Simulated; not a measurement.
# Os2B4, r2SCAN: a self-consistent calculation at fixed positions

Program: an electronic-structure code (development build), plane waves with its own PAW datasets. The cell matches entry 1510803 of the Crystallography Open Database, at 1.023 times its volume per atom.

## Input

Lengths are in Å, energies in eV and positions fractional. Keys for the starting density, mixing and convergence are left out.

```yaml
crystal:
  lattice:
    - [4.72010227, 0.0, 0.0]
    - [0.0, 2.89413615, 0.0]
    - [0.0, 0.0, 4.12757021]
  atoms:
    - { symbol: Os, position: [0.25, 0.25, 0.1535] }
    - { symbol: Os, position: [0.75, 0.75, 0.8465] }
    - { symbol: B, position: [0.058, 0.25, 0.632] }
    - { symbol: B, position: [0.442, 0.25, 0.632] }
    - { symbol: B, position: [0.558, 0.75, 0.368] }
    - { symbol: B, position: [0.942, 0.75, 0.368] }
kpoints:
  mp_grid: { grid: [4, 6, 4], shift: [0.0, 0.0, 0.5] }
magnetization:
  spin_polarized: false
scf:
  occupations: { method: fermi_dirac }
  lower_state_search: "off"
hamiltonian:
  pseudopotentials: { kind: paw }
  xc: r2scan
basis:
  ecutwfc: 500
```

## Result

- Free energy: -23422.8321 eV per cell, -3903.8054 eV per atom (its zero depends on the PAW datasets)
- Energy extrapolated to zero smearing: -23422.8131 eV per cell
- Valence electrons: 44
- k-points at the start of the run: 24
- Spin: not polarised

Electrons near each atom are the smooth valence density's integral over a sphere (radii in Å: Os 1.40, B 1.15). The spheres may overlap, only waves up to 11 Å⁻¹ are summed, and the values aren't ionic charges.

| Atom | Electrons |
|---|---|
| Os 1 | 15.34 |
| Os 2 | 15.34 |
| B 3 | 3.34 |
| B 4 | 3.34 |
| B 5 | 3.34 |
| B 6 | 3.34 |

Long-wave Fourier components of the smooth valence density, as its integral over the cell times exp(-iG·r), in electrons:

| h k l | d, Å | Re | Im |
|---|---|---|---|
| 0 0 1 | 4.128 | 7.94 | 0.00 |
| 1 0 1 | 3.107 | -14.0 | 0.00 |
| 1 0 -1 | 3.107 | 14.0 | 0.00 |
| 1 1 0 | 2.467 | -15.7 | 0.00 |
| 1 -1 0 | 2.467 | 15.7 | 0.00 |
| 0 1 1 | 2.370 | -8.66 | 0.00 |
| 0 1 -1 | 2.370 | 8.66 | 0.00 |
| 2 0 0 | 2.360 | -10.9 | 0.00 |
| 1 1 1 | 2.118 | -5.72 | 0.00 |
| 1 1 -1 | 2.118 | -5.72 | 0.00 |
| 1 -1 1 | 2.118 | 5.72 | 0.00 |
| 1 -1 -1 | 2.118 | 5.72 | 0.00 |
| 0 0 2 | 2.064 | -4.26 | 0.00 |
| 2 0 1 | 2.049 | -7.12 | 0.00 |

This state isn't known to be the ground state.
